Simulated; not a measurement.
# Ir6Pr2B4, r2SCAN +U: a self-consistent calculation at fixed positions

Program: an electronic-structure code (development build), plane waves with its own PAW datasets. The cell is a slab in vacuum. It was generated, and needn't be a real material.

## Input

Lengths are in Å, energies in eV and positions fractional. Keys for the starting density, mixing and convergence are left out.

```yaml
crystal:
  lattice:
    - [9.4823, 0.0, 0.0]
    - [0.086678, 3.057758, 0.0]
    - [0.0, 0.0, 14.788769]
  atoms:
    - { symbol: Ir, position: [0.875413, 0.499046, 0.131366] }
    - { symbol: Ir, position: [0.376832, 0.511158, 0.311925] }
    - { symbol: Ir, position: [0.119949, 0.498024, 0.05033] }
    - { symbol: Ir, position: [0.628175, 0.51545, 0.221765] }
    - { symbol: Ir, position: [0.620112, 0.510456, 0.03888] }
    - { symbol: Ir, position: [0.12843, 0.531613, 0.219335] }
    - { symbol: Pr, position: [0.373916, 0.020675, 0.122803] }
    - { symbol: Pr, position: [0.882952, 0.015053, 0.313414] }
    - { symbol: B, position: [0.711523, 0.995761, 0.134379] }
    - { symbol: B, position: [0.203391, 0.003241, 0.309317] }
    - { symbol: B, position: [0.050975, 0.006622, 0.127407] }
    - { symbol: B, position: [0.549725, 0.980509, 0.30681] }
kpoints:
  mp_grid: { grid: [2, 6, 1], shift: [0.5, 0.0, 0.0] }
magnetization:
  spin_polarized: false
scf:
  occupations: { method: fermi_dirac, width: 0.0308 }
hamiltonian:
  pseudopotentials: { kind: paw }
  xc: r2scan
  hubbard:
    projectors: all-electron-ortho-atomic
    sites:
      - { species: Ir, l: d, u_eff: 2.28 }
      - { species: Pr, l: f, u_eff: 6.94 }
basis:
  ecutwfc: 500
```

## Result

- Free energy: -86197.3406 eV per cell, -7183.1117 eV per atom (its zero depends on the PAW datasets)
- Energy extrapolated to zero smearing: -86197.3201 eV per cell
- Valence electrons: 140
- k-points at the start of the run: 6
- Spin: not polarised

Electrons near each atom are the smooth valence density's integral over a sphere (radii in Å: Ir 1.40, Pr 1.40, B 1.15). The spheres may overlap, only waves up to 11 Å⁻¹ are summed, and the values aren't ionic charges.

| Atom | Electrons |
|---|---|
| Ir 1 | 16.36 |
| Ir 2 | 16.15 |
| Ir 3 | 16.39 |
| Ir 4 | 16.56 |
| Ir 5 | 15.98 |
| Ir 6 | 16.59 |
| Pr 7 | 10.48 |
| Pr 8 | 10.50 |
| B 9 | 3.20 |
| B 10 | 2.84 |
| B 11 | 3.51 |
| B 12 | 2.90 |

Eigenvalues of the Hubbard occupation matrices (for one spin):

- Ir 1 5d: 0.69 0.75 0.77 0.85 0.90
- Ir 2 5d: 0.66 0.73 0.82 0.88 0.88
- Ir 3 5d: 0.71 0.76 0.80 0.88 0.90
- Ir 4 5d: 0.72 0.73 0.77 0.86 0.88
- Ir 5 5d: 0.71 0.76 0.81 0.87 0.93
- Ir 6 5d: 0.73 0.74 0.75 0.85 0.88
- Pr 7 4f: 0.01 0.01 0.01 0.01 0.01 0.01 0.99
- Pr 8 4f: 0.00 0.01 0.01 0.01 0.01 0.01 0.99

Long-wave Fourier components of the smooth valence density, as the integral over the cell of the density times exp(-iG·r), in electrons:

| h k l | d, Å | Re | Im |
|---|---|---|---|
| 0 0 1 | 14.789 | 49.0 | -99.2 |
| 1 0 0 | 9.479 | 0.29 | -0.53 |
| 1 0 1 | 7.980 | 3.27 | 4.61 |
| 1 0 -1 | 7.980 | 6.59 | 5.36 |
| 0 0 2 | 7.394 | -26.8 | -37.1 |
| 1 0 2 | 5.830 | 8.37 | -6.84 |
| 1 0 -2 | 5.830 | -5.19 | 12.8 |
| 0 0 3 | 4.930 | 8.41 | -4.02 |
| 2 0 0 | 4.739 | 1.47 | -14.2 |
| 2 0 1 | 4.513 | -0.61 | -24.2 |
| 2 0 -1 | 4.513 | 2.38 | -23.8 |
| 1 0 3 | 4.373 | -7.71 | -12.7 |
| 1 0 -3 | 4.373 | -12.5 | -0.87 |
| 2 0 2 | 3.990 | -15.3 | -10.8 |

This state isn't known to be the ground state. Spin polarisation was switched off, and a magnetic state may lie much lower.
